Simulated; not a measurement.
# Fe2O10P2, a composed functional: a self-consistent calculation at fixed positions

Program: an electronic-structure code (development build), plane waves with its own PAW datasets. The cell is a known structure type with other elements put in, at an estimated volume. It was generated, and needn't be a real material.

## Input

Lengths are in Å, energies in eV and positions fractional. Keys for the starting density, mixing and convergence are left out.

```yaml
crystal:
  lattice:
    - [6.32531109, 0.0, 0.0]
    - [0.0, 6.32531109, 0.0]
    - [0.0, 0.0, 4.07434241]
  atoms:
    - { symbol: Fe, position: [0.25, 0.25, 0.7819] }
    - { symbol: Fe, position: [0.75, 0.75, 0.2181] }
    - { symbol: O, position: [0.25, 0.25, 0.2036] }
    - { symbol: O, position: [0.75, 0.75, 0.7964] }
    - { symbol: P, position: [0.25, 0.75, 0.5] }
    - { symbol: P, position: [0.75, 0.25, 0.5] }
    - { symbol: O, position: [0.75, 0.4446, 0.2877] }
    - { symbol: O, position: [0.0554, 0.75, 0.2877] }
    - { symbol: O, position: [0.75, 0.0554, 0.2877] }
    - { symbol: O, position: [0.4446, 0.75, 0.2877] }
    - { symbol: O, position: [0.25, 0.5554, 0.7123] }
    - { symbol: O, position: [0.5554, 0.25, 0.7123] }
    - { symbol: O, position: [0.25, 0.9446, 0.7123] }
    - { symbol: O, position: [0.9446, 0.25, 0.7123] }
kpoints:
  mp_grid: { grid: [3, 3, 5], shift: [0.0, 0.0, 0.0] }
magnetization:
  spin_polarized: false
scf:
  occupations: { method: tetrahedron }
  lower_state_search: "off"
hamiltonian:
  pseudopotentials: { kind: paw }
  xc:
    exchange: { pbe: { weight: 1.0, kappa: 0.798, mu: 0.2429 } }
    correlation: { pbe: { weight: 1.0, beta: 0.0888 } }
basis:
  ecutwfc: 420
```

## Result

- Free energy: -16158.7731 eV per cell, -1154.1981 eV per atom (its zero depends on the PAW datasets)
- Valence electrons: 102
- k-points at the start of the run: 9
- Spin: not polarised

Electrons near each atom are the smooth valence density's integral over a sphere (radii in Å: Fe 1.40, O 0.95, P 1.39). The spheres may overlap, only waves up to 11 Å⁻¹ are summed, and the values aren't ionic charges.

| Atom | Electrons |
|---|---|
| Fe 1 | 16.46 |
| Fe 2 | 16.46 |
| O 3 | 5.46 |
| O 4 | 5.46 |
| P 5 | 10.43 |
| P 6 | 10.43 |
| O 7 | 5.87 |
| O 8 | 5.87 |
| O 9 | 5.87 |
| O 10 | 5.87 |
| O 11 | 5.87 |
| O 12 | 5.87 |
| O 13 | 5.87 |
| O 14 | 5.87 |

Long-wave Fourier components of the smooth valence density, as its integral over the cell times exp(-iG·r), in electrons:

| h k l | d, Å | Re | Im |
|---|---|---|---|
| 1 1 0 | 4.473 | -16.7 | 0.00 |
| 1 -1 0 | 4.473 | 16.7 | 0.00 |
| 0 0 1 | 4.074 | -6.54 | 0.00 |
| 0 1 1 | 3.425 | 26.6 | 0.00 |
| 0 1 -1 | 3.425 | -26.6 | 0.00 |
| 1 0 1 | 3.425 | 26.6 | 0.00 |
| 1 0 -1 | 3.425 | -26.6 | 0.00 |
| 0 2 0 | 3.163 | -39.4 | 0.00 |
| 2 0 0 | 3.163 | -39.4 | 0.00 |
| 1 1 1 | 3.012 | -13.0 | 0.00 |
| 1 1 -1 | 3.012 | -13.0 | 0.00 |
| 1 -1 1 | 3.012 | 13.0 | 0.00 |
| 1 -1 -1 | 3.012 | 13.0 | 0.00 |
| 0 2 1 | 2.498 | -3.53 | 0.00 |

This state isn't known to be the ground state.
